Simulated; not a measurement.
# Eu2Cs2Se6Zn2, PBE: a self-consistent calculation at fixed positions

Program: an electronic-structure code (development build), plane waves with its own PAW datasets. The cell is a known structure type with other elements put in, then strained and with its atoms displaced. It was generated, and needn't be a real material.

## Input

Lengths are in Å, energies in eV and positions fractional. Keys for the starting density, mixing and convergence are left out.

```yaml
crystal:
  lattice:
    - [4.083862, -0.007158, 0.002522]
    - [2.055761, -7.907613, 0.000574]
    - [-0.006672, -0.000941, -10.916363]
  atoms:
    - { symbol: Eu, position: [0.982313, 0.996694, 0.003253] }
    - { symbol: Eu, position: [0.007981, 0.998737, 0.502916] }
    - { symbol: Cs, position: [0.757498, 0.539351, 0.744788] }
    - { symbol: Cs, position: [0.234609, 0.487696, 0.247627] }
    - { symbol: Se, position: [0.333685, 0.237104, 0.933231] }
    - { symbol: Se, position: [0.608875, 0.752082, 0.45268] }
    - { symbol: Se, position: [0.577052, 0.752833, 0.058533] }
    - { symbol: Se, position: [0.366498, 0.227347, 0.545779] }
    - { symbol: Se, position: [0.114791, 0.888975, 0.759153] }
    - { symbol: Se, position: [0.964331, 0.086238, 0.239421] }
    - { symbol: Zn, position: [0.430628, 0.084615, 0.733665] }
    - { symbol: Zn, position: [0.537743, 0.926785, 0.26266] }
kpoints:
  mp_grid: { grid: [5, 3, 2], shift: [0.0, 0.5, 0.0] }
magnetization:
  spin_polarized: false
scf:
  occupations: { method: fermi_dirac }
  lower_state_search: "off"
hamiltonian:
  pseudopotentials: { kind: paw }
  xc: pbe
basis:
  ecutwfc: 420
```

## Result

- Free energy: -68329.1926 eV per cell, -5694.0994 eV per atom (its zero depends on the PAW datasets)
- Energy extrapolated to zero smearing: -68328.3611 eV per cell
- Valence electrons: 172
- k-points at the start of the run: 16
- Spin: not polarised

Electrons near each atom are the smooth valence density's integral over a sphere (radii in Å: Eu 1.40, Cs 1.40, Se 1.40, Zn 1.40). The spheres may overlap, only waves up to 11 Å⁻¹ are summed, and the values aren't ionic charges.

| Atom | Electrons |
|---|---|
| Eu 1 | 14.82 |
| Eu 2 | 14.81 |
| Cs 3 | 6.70 |
| Cs 4 | 6.68 |
| Se 5 | 15.06 |
| Se 6 | 15.07 |
| Se 7 | 15.06 |
| Se 8 | 15.15 |
| Se 9 | 15.16 |
| Se 10 | 15.21 |
| Zn 11 | 11.42 |
| Zn 12 | 11.36 |

Long-wave Fourier components of the smooth valence density, as its integral over the cell times exp(-iG·r), in electrons:

| h k l | d, Å | Re | Im |
|---|---|---|---|
| 0 0 1 | 10.916 | -1.36 | 0.57 |
| 0 1 0 | 7.904 | 63.9 | 3.13 |
| 0 1 1 | 6.403 | 9.87 | -0.04 |
| 0 1 -1 | 6.402 | -11.9 | 1.15 |
| 0 0 2 | 5.458 | 10.2 | -1.12 |
| 0 1 2 | 4.492 | 0.32 | -2.14 |
| 0 1 -2 | 4.491 | -1.09 | 0.80 |
| 1 1 0 | 3.957 | -9.00 | -12.7 |
| 0 2 0 | 3.952 | 0.53 | -5.06 |
| 1 0 0 | 3.951 | -7.80 | -13.1 |
| 1 1 -1 | 3.722 | 13.7 | 2.25 |
| 1 1 1 | 3.719 | -4.12 | -3.89 |
| 1 0 -1 | 3.716 | -15.7 | -0.99 |
| 0 2 1 | 3.716 | -2.83 | -3.27 |

This state isn't known to be the ground state.
